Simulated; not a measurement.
# LuO6Sr2Re, LDA: a self-consistent calculation at fixed positions

Program: an electronic-structure code (development build), plane waves with its own PAW datasets. The cell is disordered. It was generated, and needn't be a real material.

## Input

Lengths are in Å, energies in eV and positions fractional. Keys for the starting density, mixing and convergence are left out.

```yaml
crystal:
  lattice:
    - [5.310918, 0.664686, 0.146723]
    - [-0.521253, 5.432551, -0.883577]
    - [-0.773197, 0.303416, 4.866061]
  atoms:
    - { symbol: Lu, position: [0.10503, 0.05655, 0.168848] }
    - { symbol: O, position: [0.388375, 0.893088, 0.865373] }
    - { symbol: O, position: [0.794468, 0.235273, 0.659525] }
    - { symbol: O, position: [0.547048, 0.680337, 0.713722] }
    - { symbol: O, position: [0.2916, 0.645847, 0.407917] }
    - { symbol: O, position: [0.931287, 0.889133, 0.619367] }
    - { symbol: O, position: [0.483059, 0.900467, 0.516721] }
    - { symbol: Sr, position: [0.341538, 0.305467, 0.71262] }
    - { symbol: Sr, position: [0.903218, 0.565339, 0.009671] }
    - { symbol: Re, position: [0.611574, 0.221997, 0.243021] }
kpoints:
  mp_grid: { grid: [4, 3, 4], shift: [0.0, 0.0, 0.5] }
magnetization:
  spin_polarized: false
scf:
  occupations: { method: fermi_dirac }
  lower_state_search: "off"
hamiltonian:
  pseudopotentials: { kind: paw }
  xc: lda
basis:
  ecutwfc: 420
```

## Result

- Free energy: -35302.3853 eV per cell, -3530.2385 eV per atom (its zero depends on the PAW datasets)
- Energy extrapolated to zero smearing: -35302.2376 eV per cell
- Valence electrons: 96
- k-points at the start of the run: 24
- Spin: not polarised

Electrons near each atom are the smooth valence density's integral over a sphere (radii in Å: Lu 1.40, O 0.95, Sr 1.40, Re 1.40). The spheres may overlap, only waves up to 11 Å⁻¹ are summed, and the values aren't ionic charges.

| Atom | Electrons |
|---|---|
| Lu 1 | 22.97 |
| O 2 | 5.49 |
| O 3 | 5.48 |
| O 4 | 5.54 |
| O 5 | 5.39 |
| O 6 | 5.32 |
| O 7 | 5.44 |
| Sr 8 | 8.39 |
| Sr 9 | 8.25 |
| Re 10 | 13.49 |

Long-wave Fourier components of the smooth valence density, as its integral over the cell times exp(-iG·r), in electrons:

| h k l | d, Å | Re | Im |
|---|---|---|---|
| 0 1 0 | 5.509 | 20.8 | -9.90 |
| 1 0 0 | 5.315 | 0.15 | -7.58 |
| 0 0 1 | 4.885 | 1.95 | -8.73 |
| 1 1 0 | 3.853 | 13.7 | -11.3 |
| 1 0 -1 | 3.831 | 18.9 | 8.93 |
| 0 1 -1 | 3.809 | 15.6 | 8.39 |
| 1 -1 0 | 3.798 | 4.67 | -8.46 |
| 0 1 1 | 3.518 | -9.88 | -17.5 |
| 1 0 1 | 3.400 | 5.88 | -14.3 |
| 1 1 -1 | 3.259 | -1.35 | 0.69 |
| 1 -1 -1 | 3.043 | 16.4 | -9.15 |
| 1 -1 1 | 2.956 | -4.85 | -15.3 |
| 1 1 1 | 2.835 | -6.17 | -22.7 |
| 0 2 0 | 2.755 | 0.26 | -9.57 |

This state isn't known to be the ground state.
